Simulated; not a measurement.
# Y2C2I2, r2SCAN with spin-orbit coupling: a self-consistent calculation at fixed positions

Program: an electronic-structure code (development build), plane waves with its own PAW datasets. The cell matches entry 8103927 of the Crystallography Open Database, at 1.004 times its volume per atom.

## Input

Lengths are in Å, energies in eV and positions fractional. Keys for the starting density, mixing and convergence are left out.

```yaml
crystal:
  lattice:
    - [0.0, 3.871592, 0.0]
    - [3.592188, -1.935796, 0.0]
    - [0.542073, 0.0, -10.41296]
  atoms:
    - { symbol: "Y", position: [0.147, 0.294, 0.864] }
    - { symbol: "Y", position: [0.853, 0.706, 0.136] }
    - { symbol: C, position: [0.42366, 0.84732, 0.9694] }
    - { symbol: C, position: [0.57634, 0.15268, 0.0306] }
    - { symbol: I, position: [0.1707, 0.3414, 0.3324] }
    - { symbol: I, position: [0.8293, 0.6586, 0.6676] }
kpoints:
  mp_grid: { grid: [5, 5, 2], shift: [0.0, 0.0, 0.5] }
magnetization:
  noncollinear: true
  spin_orbit: true
scf:
  occupations: { method: cold, width: 0.0108 }
hamiltonian:
  pseudopotentials: { kind: paw_fr }
  xc: r2scan
basis:
  ecutwfc: 500
```

## Result

- Free energy: -23251.7385 eV per cell, -3875.2898 eV per atom (its zero depends on the PAW datasets)
- Energy extrapolated to zero smearing: -23251.7385 eV per cell
- Valence electrons: 64
- k-points at the start of the run: 15
- Spin: spinor wavefunctions, with every site's spin moment under 0.01 μB

Electrons near each atom are the smooth valence density's integral over a sphere (radii in Å: Y 1.40, C 1.06, I 1.40). The spheres may overlap, only waves up to 11 Å⁻¹ are summed, and the values aren't ionic charges.

| Atom | Electrons |
|---|---|
| Y 1 | 8.91 |
| Y 2 | 8.91 |
| C 3 | 4.30 |
| C 4 | 4.30 |
| I 5 | 15.19 |
| I 6 | 15.19 |

Long-wave Fourier components of the smooth valence density, as its integral over the cell times exp(-iG·r), in electrons:

| h k l | d, Å | Re | Im |
|---|---|---|---|
| 0 0 1 | 10.413 | 4.85 | 0.00 |
| 0 0 2 | 5.207 | -10.2 | 0.00 |
| 0 1 0 | 3.587 | -13.1 | 0.00 |
| 0 0 3 | 3.471 | 17.2 | 0.00 |
| 0 1 1 | 3.447 | -1.96 | 0.00 |
| 1 0 0 | 3.407 | 13.1 | 0.00 |
| 1 -1 0 | 3.407 | 13.1 | 0.00 |
| 0 1 -1 | 3.339 | 15.2 | 0.00 |
| 1 0 1 | 3.262 | -14.3 | 0.00 |
| 1 -1 -1 | 3.262 | -14.3 | 0.00 |
| 1 0 -1 | 3.215 | 4.05 | 0.00 |
| 1 -1 1 | 3.215 | 4.05 | 0.00 |
| 0 1 2 | 3.029 | 31.6 | 0.00 |
| 0 1 -2 | 2.885 | -14.0 | 0.00 |

This state isn't known to be the ground state.
